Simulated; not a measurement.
# Nd4Sn2Zn10, RPBE: a self-consistent calculation at fixed positions

Program: an electronic-structure code (development build), plane waves with its own PAW datasets. The cell matches entry 4335665 of the Crystallography Open Database, at 1.019 times its volume per atom.

## Input

Lengths are in Å, energies in eV and positions fractional. Keys for the starting density, mixing and convergence are left out.

```yaml
crystal:
  lattice:
    - [4.47706, 0.0, 0.0]
    - [2.23853, -8.306318, 0.0]
    - [0.0, 0.0, -9.12236]
  atoms:
    - { symbol: Nd, position: [0.79598, 0.40804, 0.75] }
    - { symbol: Nd, position: [0.20402, 0.59196, 0.25] }
    - { symbol: Nd, position: [0.0, 0.0, 0.0] }
    - { symbol: Nd, position: [0.0, 0.0, 0.5] }
    - { symbol: Sn, position: [0.44534, 0.10932, 0.75] }
    - { symbol: Sn, position: [0.55466, 0.89068, 0.25] }
    - { symbol: Zn, position: [0.18592, 0.62816, 0.89153] }
    - { symbol: Zn, position: [0.81408, 0.37184, 0.39153] }
    - { symbol: Zn, position: [0.81408, 0.37184, 0.10847] }
    - { symbol: Zn, position: [0.18592, 0.62816, 0.60847] }
    - { symbol: Zn, position: [0.34439, 0.31122, 0.98261] }
    - { symbol: Zn, position: [0.65561, 0.68878, 0.48261] }
    - { symbol: Zn, position: [0.65561, 0.68878, 0.01739] }
    - { symbol: Zn, position: [0.34439, 0.31122, 0.51739] }
    - { symbol: Zn, position: [0.60514, 0.78972, 0.75] }
    - { symbol: Zn, position: [0.39486, 0.21028, 0.25] }
kpoints:
  mp_grid: { grid: [4, 2, 2], shift: [0.5, 0.5, 0.0] }
magnetization:
  spin_polarized: false
scf:
  occupations: { method: fermi_dirac }
  lower_state_search: "off"
hamiltonian:
  pseudopotentials: { kind: paw }
  xc: rpbe
basis:
  ecutwfc: 420
```

## Result

- Free energy: -74674.5741 eV per cell, -4667.1609 eV per atom (its zero depends on the PAW datasets)
- Energy extrapolated to zero smearing: -74673.2802 eV per cell
- Valence electrons: 204
- k-points at the start of the run: 8
- Spin: not polarised

Electrons near each atom are the smooth valence density's integral over a sphere (radii in Å: Nd 1.40, Sn 1.40, Zn 1.40). The spheres may overlap, only waves up to 11 Å⁻¹ are summed, and the values aren't ionic charges.

| Atom | Electrons |
|---|---|
| Nd 1 | 11.56 |
| Nd 2 | 11.56 |
| Nd 3 | 11.45 |
| Nd 4 | 11.45 |
| Sn 5 | 12.42 |
| Sn 6 | 12.42 |
| Zn 7 | 11.33 |
| Zn 8 | 11.33 |
| Zn 9 | 11.33 |
| Zn 10 | 11.33 |
| Zn 11 | 11.37 |
| Zn 12 | 11.37 |
| Zn 13 | 11.37 |
| Zn 14 | 11.37 |
| Zn 15 | 11.23 |
| Zn 16 | 11.23 |

Long-wave Fourier components of the smooth valence density, as its integral over the cell times exp(-iG·r), in electrons:

| h k l | d, Å | Re | Im |
|---|---|---|---|
| 0 1 0 | 8.306 | -19.0 | 0.00 |
| 0 1 1 | 6.142 | -8.67 | 0.00 |
| 0 1 -1 | 6.142 | 8.67 | 0.00 |
| 0 0 2 | 4.561 | 5.93 | 0.00 |
| 1 0 0 | 4.323 | -18.2 | 0.00 |
| 1 1 0 | 4.323 | -18.2 | 0.00 |
| 0 2 0 | 4.153 | -17.5 | 0.00 |
| 0 1 2 | 3.998 | -7.81 | 0.00 |
| 0 1 -2 | 3.998 | -7.81 | 0.00 |
| 1 0 1 | 3.906 | 4.15 | 0.00 |
| 1 0 -1 | 3.906 | -4.15 | 0.00 |
| 1 1 1 | 3.906 | -4.15 | 0.00 |
| 1 1 -1 | 3.906 | 4.15 | 0.00 |
| 0 2 1 | 3.780 | 15.8 | 0.00 |

This state isn't known to be the ground state.
